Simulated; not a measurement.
# F2S2Ge2, PBE: a self-consistent calculation at fixed positions

Program: an electronic-structure code (development build), plane waves with its own PAW datasets. The cell is a known structure type with other elements put in, then strained and with its atoms displaced. It was generated, and needn't be a real material.

## Input

Lengths are in Å, energies in eV and positions fractional. Keys for the starting density, mixing and convergence are left out.

```yaml
crystal:
  lattice:
    - [3.49937, -0.051413, 0.041526]
    - [-0.051413, 3.596095, 0.072338]
    - [0.073733, 0.12844, 6.462082]
  atoms:
    - { symbol: F, position: [0.749826, 0.264505, 0.027313] }
    - { symbol: F, position: [0.251025, 0.802883, 0.012596] }
    - { symbol: S, position: [0.195136, 0.319079, 0.649117] }
    - { symbol: S, position: [0.750026, 0.738949, 0.353038] }
    - { symbol: Ge, position: [0.240734, 0.253623, 0.251255] }
    - { symbol: Ge, position: [0.755024, 0.685147, 0.77432] }
kpoints:
  mp_grid: { grid: [5, 5, 3], shift: [0.5, 0.0, 0.5] }
magnetization:
  spin_polarized: false
scf:
  occupations: { method: fermi_dirac }
  lower_state_search: "off"
hamiltonian:
  pseudopotentials: { kind: paw }
  xc: pbe
basis:
  ecutwfc: 420
```

## Result

- Free energy: -12008.9386 eV per cell, -2001.4898 eV per atom (its zero depends on the PAW datasets)
- Energy extrapolated to zero smearing: -12008.9067 eV per cell
- Valence electrons: 54
- k-points at the start of the run: 38
- Spin: not polarised

Electrons near each atom are the smooth valence density's integral over a sphere (radii in Å: F 0.96, S 1.32, Ge 1.40). The spheres may overlap, only waves up to 11 Å⁻¹ are summed, and the values aren't ionic charges.

| Atom | Electrons |
|---|---|
| F 1 | 6.70 |
| F 2 | 6.67 |
| S 3 | 5.41 |
| S 4 | 5.31 |
| Ge 5 | 12.66 |
| Ge 6 | 12.79 |

Long-wave Fourier components of the smooth valence density, as its integral over the cell times exp(-iG·r), in electrons:

| h k l | d, Å | Re | Im |
|---|---|---|---|
| 0 0 1 | 6.457 | 8.99 | -1.75 |
| 0 1 0 | 3.593 | -4.59 | -0.78 |
| 1 0 0 | 3.498 | 1.98 | 0.21 |
| 0 0 2 | 3.228 | -10.2 | 0.40 |
| 0 1 1 | 3.195 | -13.3 | -3.42 |
| 1 0 1 | 3.107 | -15.1 | 1.85 |
| 0 1 -1 | 3.087 | 16.4 | 5.42 |
| 1 0 -1 | 3.045 | 13.9 | 0.88 |
| 1 -1 0 | 2.544 | 9.99 | -3.79 |
| 1 1 0 | 2.470 | -10.4 | -5.41 |
| 0 1 2 | 2.451 | -1.27 | 0.55 |
| 1 0 2 | 2.401 | -5.29 | -0.26 |
| 1 -1 -1 | 2.376 | -12.6 | -3.04 |
| 1 -1 1 | 2.358 | -6.58 | -3.04 |

This state isn't known to be the ground state.
